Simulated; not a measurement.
# In2Si2O7, a composed functional: a self-consistent calculation at fixed positions

Program: an electronic-structure code (development build), plane waves with its own PAW datasets. The cell is disordered. It was generated, and needn't be a real material.

## Input

Lengths are in Å, energies in eV and positions fractional. Keys for the starting density, mixing and convergence are left out.

```yaml
crystal:
  lattice:
    - [5.142621, 1.99034, 0.1852]
    - [-0.391887, 5.269675, -1.418293]
    - [-0.296453, -0.148362, 4.966802]
  atoms:
    - { symbol: In, position: [0.598271, 0.716119, 0.548438] }
    - { symbol: In, position: [0.98071, 0.517931, 0.950805] }
    - { symbol: Si, position: [0.777871, 0.132777, 0.47679] }
    - { symbol: Si, position: [0.424141, 0.234441, 0.132064] }
    - { symbol: O, position: [0.544947, 0.798285, 0.07999] }
    - { symbol: O, position: [0.556997, 0.441431, 0.859186] }
    - { symbol: O, position: [0.136148, 0.828409, 0.676392] }
    - { symbol: O, position: [0.181054, 0.90913, 0.084299] }
    - { symbol: O, position: [0.829187, 0.003979, 0.997585] }
    - { symbol: O, position: [0.210621, 0.077506, 0.497915] }
    - { symbol: O, position: [0.302733, 0.449231, 0.582017] }
kpoints:
  mp_grid: { grid: [4, 4, 4], shift: [0.0, 0.0, 0.5] }
magnetization:
  spin_polarized: false
scf:
  occupations: { method: cold, width: 0.0128 }
  lower_state_search: "off"
hamiltonian:
  pseudopotentials: { kind: paw }
  xc: { exchange: slater, correlation: lda }
basis:
  ecutwfc: 420
```

## Result

- Free energy: -15995.1060 eV per cell, -1454.1005 eV per atom (its zero depends on the PAW datasets)
- Energy extrapolated to zero smearing: -15995.1061 eV per cell
- Valence electrons: 76
- k-points at the start of the run: 32
- Spin: not polarised

Electrons near each atom are the smooth valence density's integral over a sphere (radii in Å: In 1.40, Si 1.40, O 0.95). The spheres may overlap, only waves up to 11 Å⁻¹ are summed, and the values aren't ionic charges.

| Atom | Electrons |
|---|---|
| In 1 | 11.34 |
| In 2 | 11.29 |
| Si 3 | 2.88 |
| Si 4 | 2.95 |
| O 5 | 5.41 |
| O 6 | 5.43 |
| O 7 | 5.28 |
| O 8 | 5.26 |
| O 9 | 5.41 |
| O 10 | 5.32 |
| O 11 | 5.36 |

Long-wave Fourier components of the smooth valence density, as its integral over the cell times exp(-iG·r), in electrons:

| h k l | d, Å | Re | Im |
|---|---|---|---|
| 1 0 0 | 5.303 | -2.23 | -2.43 |
| 0 1 0 | 5.046 | -1.97 | 13.5 |
| 0 0 1 | 4.769 | 4.87 | 10.3 |
| 1 1 0 | 4.290 | 0.20 | -7.37 |
| 0 1 -1 | 4.098 | 0.34 | 9.84 |
| 1 0 1 | 3.634 | 10.1 | 8.45 |
| 1 1 -1 | 3.571 | 2.20 | 1.98 |
| 1 0 -1 | 3.464 | 9.04 | 6.10 |
| 1 -1 0 | 3.239 | 6.84 | 0.68 |
| 0 1 1 | 3.058 | -3.03 | -9.00 |
| 1 -1 1 | 2.991 | -9.90 | -1.28 |
| 1 1 1 | 2.909 | -3.50 | 8.61 |
| 2 1 0 | 2.668 | -1.13 | 2.69 |
| 2 0 0 | 2.652 | 2.68 | -11.9 |

This state isn't known to be the ground state.
